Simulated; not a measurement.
# K2F6Sn, Hartree-Fock: a self-consistent calculation at fixed positions

Program: an electronic-structure code (development build), plane waves with its own PAW datasets. The cell is a known structure type with other elements put in, at an estimated volume. It was generated, and needn't be a real material.

## Input

Lengths are in Å, energies in eV and positions fractional. Keys for the starting density, mixing and convergence are left out.

```yaml
crystal:
  lattice:
    - [5.758858, 0.0, 0.0]
    - [-2.879429, 4.98732, 0.0]
    - [0.0, 0.0, 4.739679]
  atoms:
    - { symbol: K, position: [0.3333, 0.6667, 0.695] }
    - { symbol: K, position: [0.6667, 0.3333, 0.305] }
    - { symbol: F, position: [0.144, 0.856, 0.213] }
    - { symbol: F, position: [0.144, 0.288, 0.213] }
    - { symbol: F, position: [0.712, 0.856, 0.213] }
    - { symbol: F, position: [0.856, 0.144, 0.787] }
    - { symbol: F, position: [0.288, 0.144, 0.787] }
    - { symbol: F, position: [0.856, 0.712, 0.787] }
    - { symbol: Sn, position: [0.0, 0.0, 0.0] }
kpoints:
  mp_grid: { grid: [2, 2, 3], shift: [0, 0, 0] }
magnetization:
  spin_polarized: false
scf:
  occupations: { method: fermi_dirac }
hamiltonian:
  pseudopotentials: { kind: paw }
  xc: hf
basis:
  ecutwfc: 420
```

## Result

The hybrid ran on the mesh above. Its free energy and density were then corrected to a 4×4×4 mesh, by adding the change that a PBE run showed between the two meshes.

- Free energy: -13811.6831 eV per cell, -1534.6315 eV per atom (its zero depends on the PAW datasets)
- Valence electrons: 74
- k-points at the start of the run: 6
- Spin: not polarised

Electrons near each atom are the smooth valence density's integral over a sphere (radii in Å: K 1.40, F 0.96, Sn 1.40). The spheres may overlap, only waves up to 11 Å⁻¹ are summed, and the values aren't ionic charges.

| Atom | Electrons |
|---|---|
| K 1 | 7.79 |
| K 2 | 7.79 |
| F 3 | 6.99 |
| F 4 | 6.99 |
| F 5 | 6.99 |
| F 6 | 6.99 |
| F 7 | 6.99 |
| F 8 | 6.99 |
| Sn 9 | 15.76 |

Long-wave Fourier components of the smooth valence density, as its integral over the cell times exp(-iG·r), in electrons:

| h k l | d, Å | Re | Im |
|---|---|---|---|
| 0 1 0 | 4.987 | 17.0 | 0.00 |
| 1 0 0 | 4.987 | 17.0 | 0.00 |
| 1 -1 0 | 4.987 | 17.0 | 0.00 |
| 0 0 1 | 4.740 | 14.9 | 0.00 |
| 0 1 1 | 3.436 | 11.3 | 0.00 |
| 0 1 -1 | 3.436 | 15.6 | 0.00 |
| 1 0 1 | 3.436 | 15.6 | 0.00 |
| 1 0 -1 | 3.436 | 11.3 | 0.00 |
| 1 -1 1 | 3.436 | 11.3 | 0.00 |
| 1 -1 -1 | 3.436 | 15.6 | 0.00 |
| 1 1 0 | 2.879 | 8.49 | 0.00 |
| 1 -2 0 | 2.879 | 8.49 | 0.00 |
| 2 -1 0 | 2.879 | 8.49 | 0.00 |
| 0 2 0 | 2.494 | -10.9 | 0.00 |

This state isn't known to be the ground state.
